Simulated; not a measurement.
# Ta2C, Hartree-Fock: a self-consistent calculation at fixed positions

Program: an electronic-structure code (development build), plane waves with its own PAW datasets. The cell matches entry 8101059 of the Crystallography Open Database, at 0.987 times its volume per atom.

## Input

Lengths are in Å, energies in eV and positions fractional. Keys for the starting density, mixing and convergence are left out.

```yaml
crystal:
  lattice:
    - [3.092291, 0.0, 0.0]
    - [-1.546145, 2.678004, 0.0]
    - [0.0, 0.0, 4.924726]
  atoms:
    - { symbol: Ta, position: [0.3333, 0.6667, 0.25201] }
    - { symbol: Ta, position: [0.6667, 0.3333, 0.74799] }
    - { symbol: C, position: [0.0, 0.0, 0.0] }
kpoints:
  mp_grid: { grid: [4, 4, 2], shift: [0, 0, 0] }
magnetization:
  spin_polarized: false
scf:
  occupations: { method: fermi_dirac }
hamiltonian:
  pseudopotentials: { kind: paw }
  xc: hf
basis:
  ecutwfc: 420
```

## Result

The hybrid ran on the mesh above. Its free energy and density were then corrected to a 7×7×4 mesh, by adding the change that a PBE run showed between the two meshes.

- Free energy: -19857.7576 eV per cell, -6619.2525 eV per atom (its zero depends on the PAW datasets)
- Valence electrons: 30
- k-points at the start of the run: 14
- Spin: not polarised

Electrons near each atom are the smooth valence density's integral over a sphere (radii in Å: Ta 1.40, C 1.06). The spheres may overlap, only waves up to 11 Å⁻¹ are summed, and the values aren't ionic charges.

| Atom | Electrons |
|---|---|
| Ta 1 | 11.34 |
| Ta 2 | 11.34 |
| C 3 | 4.30 |

Long-wave Fourier components of the smooth valence density, as its integral over the cell times exp(-iG·r), in electrons:

| h k l | d, Å | Re | Im |
|---|---|---|---|
| 0 0 1 | 4.925 | 2.98 | 0.00 |
| 1 0 0 | 2.678 | -3.46 | 0.00 |
| 0 1 0 | 2.678 | -3.46 | 0.00 |
| 1 -1 0 | 2.678 | -3.46 | 0.00 |
| 0 0 2 | 2.462 | -7.80 | 0.00 |
| 0 1 1 | 2.353 | 9.64 | 0.00 |
| 0 1 -1 | 2.353 | -6.02 | 0.00 |
| 1 0 1 | 2.353 | -6.02 | 0.00 |
| 1 0 -1 | 2.353 | 9.64 | 0.00 |
| 1 -1 1 | 2.353 | 9.63 | 0.00 |
| 1 -1 -1 | 2.353 | -6.01 | 0.00 |
| 1 0 2 | 1.813 | 3.64 | 0.00 |
| 1 0 -2 | 1.813 | 3.67 | 0.00 |
| 0 1 2 | 1.813 | 3.67 | 0.00 |

A later search on this cell and these settings reached a state 124 meV per atom lower, so the state above isn't the ground state.
